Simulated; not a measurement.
# Fe3YbB, r2SCAN: a self-consistent calculation at fixed positions

Program: an electronic-structure code (development build), plane waves with its own PAW datasets. The cell is a known structure type with other elements put in, at an estimated volume. It was generated, and needn't be a real material.

## Input

Lengths are in Å, energies in eV and positions fractional. Keys for the starting density, mixing and convergence are left out.

```yaml
crystal:
  lattice:
    - [3.94929249, 0.0, 0.0]
    - [0.0, 3.94929249, 0.0]
    - [0.0, 0.0, 3.94929249]
  atoms:
    - { symbol: Fe, position: [0.0, 0.5, 0.5], spin: 4.0 }
    - { symbol: Fe, position: [0.5, 0.0, 0.5], spin: 4.0 }
    - { symbol: Fe, position: [0.5, 0.5, 0.0], spin: 4.0 }
    - { symbol: Yb, position: [0.0, 0.0, 0.0], spin: 1.0 }
    - { symbol: B, position: [0.5, 0.5, 0.5] }
kpoints:
  mp_grid: { grid: [5, 5, 5], shift: [0.0, 0.0, 0.0] }
magnetization:
  spin_polarized: true
scf:
  occupations: { method: tetrahedron }
hamiltonian:
  pseudopotentials: { kind: paw }
  xc: r2scan
basis:
  ecutwfc: 500
```

## Result

- Free energy: -27419.1458 eV per cell, -5483.8292 eV per atom (its zero depends on the PAW datasets)
- Valence electrons: 75
- k-points at the start of the run: 10
- Spin: collinear
- Total spin moment of the cell: about 5.9 μB

Electrons near each atom are the smooth valence density's integral over a sphere (radii in Å: Fe 1.40, Yb 1.40, B 1.15). The spheres may overlap, only waves up to 11 Å⁻¹ are summed, and the values aren't ionic charges. The spin moments are the program's own, from other spheres that don't overlap.

| Atom | Electrons | Spin moment, μB |
|---|---|---|
| Fe 1 | 16.07 | 2.06 |
| Fe 2 | 16.07 | 2.06 |
| Fe 3 | 16.07 | 2.06 |
| Yb 4 | 22.33 | 0.32 |
| B 5 | 3.54 | -0.19 |

Long-wave Fourier components of the smooth valence density, as its integral over the cell times exp(-iG·r), in electrons:

| h k l | d, Å | Re | Im |
|---|---|---|---|
| 0 0 1 | 3.949 | 3.89 | 0.00 |
| 0 1 0 | 3.949 | 3.89 | 0.00 |
| 1 0 0 | 3.949 | 3.89 | 0.00 |
| 0 1 1 | 2.793 | 6.00 | 0.00 |
| 0 1 -1 | 2.793 | 6.00 | 0.00 |
| 1 0 1 | 2.793 | 6.00 | 0.00 |
| 1 0 -1 | 2.793 | 6.00 | 0.00 |
| 1 1 0 | 2.793 | 6.00 | 0.00 |
| 1 -1 0 | 2.793 | 6.00 | 0.00 |
| 1 1 1 | 2.280 | 40.9 | 0.00 |
| 1 1 -1 | 2.280 | 40.9 | 0.00 |
| 1 -1 1 | 2.280 | 40.9 | 0.00 |
| 1 -1 -1 | 2.280 | 40.9 | 0.00 |
| 0 0 2 | 1.975 | 36.9 | 0.00 |

This state isn't known to be the ground state.
